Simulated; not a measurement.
# TlNb3, a composed functional: a self-consistent calculation at fixed positions

Program: an electronic-structure code (development build), plane waves with its own PAW datasets. The cell is a slab in vacuum. It was generated, and needn't be a real material.

## Input

Lengths are in Å, energies in eV and positions fractional. Keys for the starting density, mixing and convergence are left out.

```yaml
crystal:
  lattice:
    - [6.272393, 0.0, 0.0]
    - [-3.131216, -5.436081, 0.0]
    - [0.0, 0.0, 14.568652]
  atoms:
    - { symbol: Tl, position: [0.879192, 0.131015, 0.103816] }
    - { symbol: Nb, position: [0.885181, 0.625375, 0.085118] }
    - { symbol: Nb, position: [0.350107, 0.715918, 0.083612] }
    - { symbol: Nb, position: [0.349645, 0.199028, 0.075767] }
kpoints:
  mp_grid: { grid: [4, 4, 1], shift: [0.5, 0.5, 0.0] }
magnetization:
  spin_polarized: false
scf:
  occupations: { method: fermi_dirac }
  lower_state_search: "off"
hamiltonian:
  pseudopotentials: { kind: paw }
  xc: { exchange: slater, correlation: none }
basis:
  ecutwfc: 420
```

## Result

- Free energy: -23922.3309 eV per cell, -5980.5827 eV per atom (its zero depends on the PAW datasets)
- Energy extrapolated to zero smearing: -23922.1537 eV per cell
- Valence electrons: 52
- k-points at the start of the run: 8
- Spin: not polarised

Electrons near each atom are the smooth valence density's integral over a sphere (radii in Å: Tl 1.40, Nb 1.40). The spheres may overlap, only waves up to 11 Å⁻¹ are summed, and the values aren't ionic charges.

| Atom | Electrons |
|---|---|
| Tl 1 | 11.31 |
| Nb 2 | 11.01 |
| Nb 3 | 11.02 |
| Nb 4 | 10.96 |

Long-wave Fourier components of the smooth valence density, as its integral over the cell times exp(-iG·r), in electrons:

| h k l | d, Å | Re | Im |
|---|---|---|---|
| 0 0 1 | 14.569 | 42.8 | -26.1 |
| 0 0 2 | 7.284 | 20.7 | -40.2 |
| 0 1 0 | 5.436 | 0.91 | -0.06 |
| 1 0 0 | 5.435 | 3.32 | -2.75 |
| 1 -1 0 | 5.431 | -1.71 | -0.52 |
| 0 1 1 | 5.093 | 0.01 | -0.77 |
| 0 1 -1 | 5.093 | 0.77 | 1.22 |
| 1 0 1 | 5.092 | 1.88 | -5.68 |
| 1 0 -1 | 5.092 | 2.34 | -0.32 |
| 1 -1 1 | 5.089 | -0.22 | -0.19 |
| 1 -1 -1 | 5.089 | -2.35 | -2.35 |
| 0 0 3 | 4.856 | -2.77 | -38.6 |
| 0 1 2 | 4.357 | -0.97 | -0.35 |
| 0 1 -2 | 4.357 | -0.52 | 1.90 |

This state isn't known to be the ground state.
